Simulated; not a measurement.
# NaBr6YCs2, PBE: a self-consistent calculation at fixed positions

Program: an electronic-structure code (development build), plane waves with its own PAW datasets. The cell is strained, with displaced atoms. It was generated, and needn't be a real material.

## Input

Lengths are in Å, energies in eV and positions fractional. Keys for the starting density, mixing and convergence are left out.

```yaml
crystal:
  lattice:
    - [-0.040551, 5.500639, 5.534154]
    - [5.43536, -0.07171, 5.565313]
    - [5.401625, 5.498063, -0.037975]
  atoms:
    - { symbol: Na, position: [0.503545, 0.500368, 0.498494] }
    - { symbol: Br, position: [0.757828, 0.239448, 0.244063] }
    - { symbol: Br, position: [0.246446, 0.756367, 0.238239] }
    - { symbol: Br, position: [0.23983, 0.75695, 0.763581] }
    - { symbol: Br, position: [0.75707, 0.239392, 0.753155] }
    - { symbol: Br, position: [0.240433, 0.238817, 0.756983] }
    - { symbol: Br, position: [0.76003, 0.759594, 0.240532] }
    - { symbol: "Y", position: [0.995524, 0.000647, 0.999463] }
    - { symbol: Cs, position: [0.255963, 0.242952, 0.246554] }
    - { symbol: Cs, position: [0.757428, 0.750526, 0.748171] }
kpoints:
  mp_grid: { grid: [3, 3, 3], shift: [0.0, 0.5, 0.5] }
magnetization:
  spin_polarized: false
scf:
  occupations: { method: fermi_dirac }
  lower_state_search: "off"
hamiltonian:
  pseudopotentials: { kind: paw }
  xc: pbe
basis:
  ecutwfc: 420
```

## Result

- Free energy: -33393.7501 eV per cell, -3339.3750 eV per atom (its zero depends on the PAW datasets)
- Energy extrapolated to zero smearing: -33393.7501 eV per cell
- Valence electrons: 80
- k-points at the start of the run: 14
- Spin: not polarised

Electrons near each atom are the smooth valence density's integral over a sphere (radii in Å: Na 1.40, Br 1.40, Y 1.40, Cs 1.40). The spheres may overlap, only waves up to 11 Å⁻¹ are summed, and the values aren't ionic charges.

| Atom | Electrons |
|---|---|
| Na 1 | 8.30 |
| Br 2 | 6.17 |
| Br 3 | 6.15 |
| Br 4 | 6.18 |
| Br 5 | 6.16 |
| Br 6 | 6.15 |
| Br 7 | 6.17 |
| Y 8 | 9.02 |
| Cs 9 | 6.68 |
| Cs 10 | 6.68 |

Long-wave Fourier components of the smooth valence density, as its integral over the cell times exp(-iG·r), in electrons:

| h k l | d, Å | Re | Im |
|---|---|---|---|
| 0 1 0 | 6.419 | 3.13 | 0.01 |
| 1 0 0 | 6.372 | 2.58 | 0.41 |
| 0 0 1 | 6.366 | 2.69 | -0.04 |
| 1 1 1 | 6.309 | 2.16 | 0.36 |
| 1 1 0 | 5.568 | 14.9 | 0.47 |
| 1 0 1 | 5.535 | 14.8 | 0.19 |
| 0 1 1 | 5.438 | 14.8 | 0.31 |
| 0 1 -1 | 3.950 | 14.7 | 0.34 |
| 1 -1 0 | 3.906 | 14.6 | -0.32 |
| 2 1 1 | 3.901 | 14.6 | -0.55 |
| 1 0 -1 | 3.893 | 14.6 | -1.10 |
| 1 2 1 | 3.888 | 14.6 | 0.34 |
| 1 1 2 | 3.853 | 14.5 | 0.20 |
| 1 2 0 | 3.363 | -1.89 | 0.32 |

This state isn't known to be the ground state.
